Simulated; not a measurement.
# VSe2Na, PBE: a self-consistent calculation at fixed positions

Program: an electronic-structure code (development build), plane waves with its own PAW datasets. The cell is a known structure type with other elements put in, at an estimated volume. It was generated, and needn't be a real material.

## Input

Lengths are in Å, energies in eV and positions fractional. Keys for the starting density, mixing and convergence are left out.

```yaml
crystal:
  lattice:
    - [1.764111, 3.055529, 0.0]
    - [-1.764111, 3.055529, 0.0]
    - [0.0, -2.037016, 7.388251]
  atoms:
    - { symbol: V, position: [0.0, 0.0, 0.0] }
    - { symbol: Se, position: [0.61, 0.61, 0.83] }
    - { symbol: Na, position: [0.83, 0.83, 0.49] }
    - { symbol: Se, position: [0.4, 0.4, 0.2] }
kpoints:
  mp_grid: { grid: [6, 6, 3], shift: [0.0, 0.0, 0.5] }
magnetization:
  spin_polarized: false
scf:
  occupations: { method: fermi_dirac }
  lower_state_search: "off"
hamiltonian:
  pseudopotentials: { kind: paw }
  xc: pbe
basis:
  ecutwfc: 420
```

## Result

- Free energy: -15339.7200 eV per cell, -3834.9300 eV per atom (its zero depends on the PAW datasets)
- Energy extrapolated to zero smearing: -15339.6674 eV per cell
- Valence electrons: 54
- k-points at the start of the run: 34
- Spin: not polarised

Electrons near each atom are the smooth valence density's integral over a sphere (radii in Å: V 1.40, Se 1.40, Na 1.40). The spheres may overlap, only waves up to 11 Å⁻¹ are summed, and the values aren't ionic charges.

| Atom | Electrons |
|---|---|
| V 1 | 12.48 |
| Se 2 | 15.31 |
| Na 3 | 8.26 |
| Se 4 | 15.20 |

Long-wave Fourier components of the smooth valence density, as the integral over the cell of the density times exp(-iG·r), in electrons:

| h k l | d, Å | Re | Im |
|---|---|---|---|
| 0 0 1 | 7.388 | 15.4 | -1.65 |
| 0 0 2 | 3.694 | -0.08 | 4.08 |
| 0 1 0 | 3.027 | -5.75 | 6.42 |
| 1 1 -1 | 3.027 | -5.75 | -6.42 |
| 1 0 0 | 3.027 | -5.75 | 6.42 |
| 0 1 -1 | 2.946 | 10.1 | -5.25 |
| 1 1 0 | 2.946 | 10.1 | 5.25 |
| 1 0 -1 | 2.946 | 10.1 | -5.25 |
| 0 1 1 | 2.676 | -12.5 | -3.52 |
| 1 1 -2 | 2.676 | -12.5 | 3.52 |
| 1 0 1 | 2.676 | -12.5 | -3.52 |
| 0 1 -2 | 2.516 | 29.5 | 7.94 |
| 1 1 1 | 2.516 | 29.4 | -7.94 |
| 1 0 -2 | 2.516 | 29.5 | 7.94 |

This state isn't known to be the ground state.
